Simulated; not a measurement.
# NaCd4As3, r2SCAN: a self-consistent calculation at fixed positions

Program: an electronic-structure code (development build), plane waves with its own PAW datasets. The cell matches entry 4326071 of the Crystallography Open Database, at 0.998 times its volume per atom.

## Input

Lengths are in Å, energies in eV and positions fractional. Keys for the starting density, mixing and convergence are left out.

```yaml
crystal:
  lattice:
    - [2.225406, 3.854509, 0.0]
    - [-2.225406, 3.854509, 0.0]
    - [0.0, -2.569673, 11.217452]
  atoms:
    - { symbol: Na, position: [0.5, 0.5, 0.5] }
    - { symbol: Cd, position: [0.09568, 0.09568, 0.28704] }
    - { symbol: Cd, position: [0.90432, 0.90432, 0.71296] }
    - { symbol: Cd, position: [0.29908, 0.29908, 0.89724] }
    - { symbol: Cd, position: [0.70092, 0.70092, 0.10276] }
    - { symbol: As, position: [0.22053, 0.22053, 0.66159] }
    - { symbol: As, position: [0.77947, 0.77947, 0.33841] }
    - { symbol: As, position: [0.0, 0.0, 0.0] }
kpoints:
  mp_grid: { grid: [5, 5, 2], shift: [0.5, 0.5, 0.0] }
magnetization:
  spin_polarized: false
scf:
  occupations: { method: fermi_dirac }
  lower_state_search: "off"
hamiltonian:
  pseudopotentials: { kind: paw }
  xc: r2scan
basis:
  ecutwfc: 500
```

## Result

- Free energy: -49157.5936 eV per cell, -6144.6992 eV per atom (its zero depends on the PAW datasets)
- Energy extrapolated to zero smearing: -49157.5921 eV per cell
- Valence electrons: 134
- k-points at the start of the run: 18
- Spin: not polarised

Electrons near each atom are the smooth valence density's integral over a sphere (radii in Å: Na 1.40, Cd 1.40, As 1.40). The spheres may overlap, only waves up to 11 Å⁻¹ are summed, and the values aren't ionic charges.

| Atom | Electrons |
|---|---|
| Na 1 | 8.22 |
| Cd 2 | 18.78 |
| Cd 3 | 18.78 |
| Cd 4 | 18.69 |
| Cd 5 | 18.69 |
| As 6 | 14.17 |
| As 7 | 14.17 |
| As 8 | 14.09 |

Long-wave Fourier components of the smooth valence density, as its integral over the cell times exp(-iG·r), in electrons:

| h k l | d, Å | Re | Im |
|---|---|---|---|
| 0 0 1 | 11.217 | 12.4 | 0.00 |
| 0 0 2 | 5.609 | -12.3 | 0.00 |
| 1 0 0 | 3.829 | 24.7 | 0.00 |
| 1 1 -1 | 3.829 | 24.7 | 0.00 |
| 0 1 0 | 3.829 | 24.7 | 0.00 |
| 1 0 -1 | 3.757 | -16.7 | 0.00 |
| 1 1 0 | 3.757 | -16.7 | 0.00 |
| 0 1 -1 | 3.757 | -16.7 | 0.00 |
| 0 0 3 | 3.739 | 35.9 | 0.00 |
| 1 0 1 | 3.504 | 22.4 | 0.00 |
| 1 1 -2 | 3.504 | 22.4 | 0.00 |
| 0 1 1 | 3.504 | 22.4 | 0.00 |
| 1 0 -2 | 3.345 | -36.0 | 0.00 |
| 1 1 1 | 3.345 | -36.0 | 0.00 |

This state isn't known to be the ground state.
